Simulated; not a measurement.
# SnH3, r2SCAN: a self-consistent calculation at fixed positions

Program: an electronic-structure code (development build), plane waves with its own PAW datasets. The system is an isolated atom, molecule or cluster in a periodic box.

## Input

Lengths are in Å, energies in eV and positions fractional. Keys for the starting density, mixing and convergence are left out.

```yaml
crystal:
  lattice:
    - [12.027479, 0.0, 0.0]
    - [0.0, 10.721185, 0.0]
    - [0.0, 0.0, 11.871357]
  atoms:
    - { symbol: Sn, position: [0.516906314, 0.542363778, 0.497776776], spin: 1.0 }
    - { symbol: H, position: [0.401559586, 0.454625329, 0.523119501] }
    - { symbol: H, position: [0.591872275, 0.481073668, 0.386423858] }
    - { symbol: H, position: [0.598440414, 0.545374671, 0.613576142] }
kpoints:
  mp_grid: { grid: [1, 1, 1], shift: [0.0, 0.0, 0.0] }
magnetization:
  spin_polarized: true
scf:
  occupations: { method: fermi_dirac }
hamiltonian:
  pseudopotentials: { kind: paw }
  xc: r2scan
basis:
  ecutwfc: 500
```

## Result

- Free energy: -6084.0929 eV per cell, -1521.0232 eV per atom (its zero depends on the PAW datasets)
- Energy extrapolated to zero smearing: -6084.0928 eV per cell
- Valence electrons: 17
- k-points at the start of the run: 1
- Spin: collinear
- Total spin moment of the cell: about 1.0 μB

Electrons near each atom are the smooth valence density's integral over a sphere (radii in Å: Sn 1.40, H 0.66). The spheres may overlap, only waves up to 11 Å⁻¹ are summed, and the values aren't ionic charges. The spin moments are the program's own, from other spheres that don't overlap.

| Atom | Electrons | Spin moment, μB |
|---|---|---|
| Sn 1 | 12.44 | 0.03 |
| H 2 | 0.66 | 0.03 |
| H 3 | 0.65 | 0.03 |
| H 4 | 0.67 | 0.03 |

Long-wave Fourier components of the smooth valence density, as its integral over the cell times exp(-iG·r), in electrons:

| h k l | d, Å | Re | Im |
|---|---|---|---|
| 1 0 0 | 12.027 | -15.7 | 1.96 |
| 0 0 1 | 11.871 | -15.8 | -0.05 |
| 0 1 0 | 10.721 | -15.6 | 3.34 |
| 1 0 1 | 8.449 | 14.8 | -1.53 |
| 1 0 -1 | 8.449 | 14.6 | -1.70 |
| 1 1 0 | 8.003 | 13.9 | -5.05 |
| 1 -1 0 | 8.003 | 15.1 | 1.39 |
| 0 1 1 | 7.957 | 14.4 | -3.12 |
| 0 1 -1 | 7.957 | 14.7 | -3.23 |
| 1 1 1 | 6.636 | -12.9 | 4.32 |
| 1 1 -1 | 6.636 | -13.0 | 4.83 |
| 1 -1 1 | 6.636 | -14.3 | -1.48 |
| 1 -1 -1 | 6.636 | -13.9 | -1.64 |
| 2 0 0 | 6.014 | 12.5 | -3.36 |

This state isn't known to be the ground state.
